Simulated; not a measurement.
# TmPt3, PBE: a self-consistent calculation at fixed positions

Program: an electronic-structure code (development build), plane waves with its own PAW datasets. The cell is disordered. It was generated, and needn't be a real material.

## Input

Lengths are in Å, energies in eV and positions fractional. Keys for the starting density, mixing and convergence are left out.

```yaml
crystal:
  lattice:
    - [4.111821, 0.679059, -0.490091]
    - [0.531405, 4.772363, -0.117682]
    - [-0.589782, 0.007763, 3.950181]
  atoms:
    - { symbol: Tm, position: [0.213424, 0.807969, 0.659236] }
    - { symbol: Pt, position: [0.833707, 0.58055, 0.125437] }
    - { symbol: Pt, position: [0.393776, 0.272127, 0.00633] }
    - { symbol: Pt, position: [0.729185, 0.323915, 0.592038] }
kpoints:
  mp_grid: { grid: [5, 4, 5], shift: [0.5, 0.0, 0.0] }
magnetization:
  spin_polarized: false
scf:
  occupations: { method: fermi_dirac }
  lower_state_search: "off"
hamiltonian:
  pseudopotentials: { kind: paw }
  xc: pbe
basis:
  ecutwfc: 420
```

## Result

- Free energy: -50480.4836 eV per cell, -12620.1209 eV per atom (its zero depends on the PAW datasets)
- Energy extrapolated to zero smearing: -50480.2566 eV per cell
- Valence electrons: 77
- k-points at the start of the run: 51
- Spin: not polarised

Electrons near each atom are the smooth valence density's integral over a sphere (radii in Å: Tm 1.40, Pt 1.40). The spheres may overlap, only waves up to 11 Å⁻¹ are summed, and the values aren't ionic charges.

| Atom | Electrons |
|---|---|
| Tm 1 | 21.14 |
| Pt 2 | 17.37 |
| Pt 3 | 17.29 |
| Pt 4 | 17.48 |

Long-wave Fourier components of the smooth valence density, as its integral over the cell times exp(-iG·r), in electrons:

| h k l | d, Å | Re | Im |
|---|---|---|---|
| 0 1 0 | 4.619 | -14.2 | -2.28 |
| 1 0 0 | 3.900 | -1.37 | -1.12 |
| 0 0 1 | 3.854 | 1.76 | 12.4 |
| 1 1 0 | 3.482 | 11.7 | -1.96 |
| 1 0 -1 | 3.185 | -19.6 | 0.43 |
| 0 1 1 | 3.011 | -10.9 | 2.07 |
| 0 1 -1 | 2.910 | -3.14 | -15.4 |
| 1 1 -1 | 2.897 | -28.4 | -15.7 |
| 1 -1 0 | 2.647 | -13.2 | -29.5 |
| 1 0 1 | 2.443 | 7.21 | -0.87 |
| 1 -1 -1 | 2.413 | 15.2 | 9.71 |
| 1 1 1 | 2.354 | -22.5 | 27.9 |
| 0 2 0 | 2.310 | -17.9 | 10.5 |
| 1 2 0 | 2.277 | 15.6 | 9.18 |

This state isn't known to be the ground state.
